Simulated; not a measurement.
# Cu2K2Sb2, HSE06: a self-consistent calculation at fixed positions

Program: an electronic-structure code (development build), plane waves with its own PAW datasets. The cell is a known structure type with other elements put in, at an estimated volume. It was generated, and needn't be a real material.

## Input

Lengths are in Å, energies in eV and positions fractional. Keys for the starting density, mixing and convergence are left out.

```yaml
crystal:
  lattice:
    - [4.774917, 0.0, 0.0]
    - [0.0, 4.774917, 0.0]
    - [0.0, 0.0, 8.138792]
  atoms:
    - { symbol: Cu, position: [0.0, 0.0, 0.0], spin: 1.0 }
    - { symbol: Cu, position: [0.5, 0.5, 0.0], spin: 1.0 }
    - { symbol: K, position: [0.5, 0.0, 0.6456] }
    - { symbol: K, position: [0.0, 0.5, 0.3544] }
    - { symbol: Sb, position: [0.5, 0.0, 0.2001] }
    - { symbol: Sb, position: [0.0, 0.5, 0.7999] }
kpoints:
  mp_grid: { grid: [2, 2, 1], shift: [0, 0, 0] }
magnetization:
  spin_polarized: true
scf:
  occupations: { method: fermi_dirac }
hamiltonian:
  pseudopotentials: { kind: paw }
  xc: hse06
basis:
  ecutwfc: 420
```

## Result

The hybrid ran on the mesh above. Its free energy and density were then corrected to a 4×4×3 mesh, by adding the change that a PBE run showed between the two meshes.

- Free energy: -29303.9224 eV per cell, -4883.9871 eV per atom (its zero depends on the PAW datasets)
- Valence electrons: 86
- k-points at the start of the run: 3
- Spin: collinear
- Total spin moment of the cell: about 1.0 μB

Electrons near each atom are the smooth valence density's integral over a sphere (radii in Å: Cu 1.40, K 1.40, Sb 1.40). The spheres may overlap, only waves up to 11 Å⁻¹ are summed, and the values aren't ionic charges. The spin moments are the program's own, from other spheres that don't overlap.

| Atom | Electrons | Spin moment, μB |
|---|---|---|
| Cu 1 | 18.17 | 0.07 |
| Cu 2 | 18.17 | 0.07 |
| K 3 | 7.85 | 0.01 |
| K 4 | 7.85 | 0.01 |
| Sb 5 | 12.98 | 0.20 |
| Sb 6 | 12.98 | 0.20 |

Long-wave Fourier components of the smooth valence density, as its integral over the cell times exp(-iG·r), in electrons:

| h k l | d, Å | Re | Im |
|---|---|---|---|
| 0 0 1 | 8.139 | 35.2 | 0.00 |
| 0 1 1 | 4.118 | 0.00 | -11.0 |
| 0 1 -1 | 4.118 | 0.00 | 11.0 |
| 1 0 1 | 4.118 | 0.00 | 11.0 |
| 1 0 -1 | 4.118 | 0.00 | -11.0 |
| 0 0 2 | 4.069 | 11.4 | 0.00 |
| 1 1 0 | 3.376 | 0.06 | 0.00 |
| 1 -1 0 | 3.376 | 0.06 | 0.00 |
| 1 1 1 | 3.119 | 30.5 | 0.00 |
| 1 1 -1 | 3.119 | 30.5 | 0.00 |
| 1 -1 1 | 3.119 | 30.5 | 0.00 |
| 1 -1 -1 | 3.119 | 30.5 | 0.00 |
| 0 1 2 | 3.097 | 0.00 | -20.6 |
| 0 1 -2 | 3.097 | 0.00 | 20.6 |

This state isn't known to be the ground state.
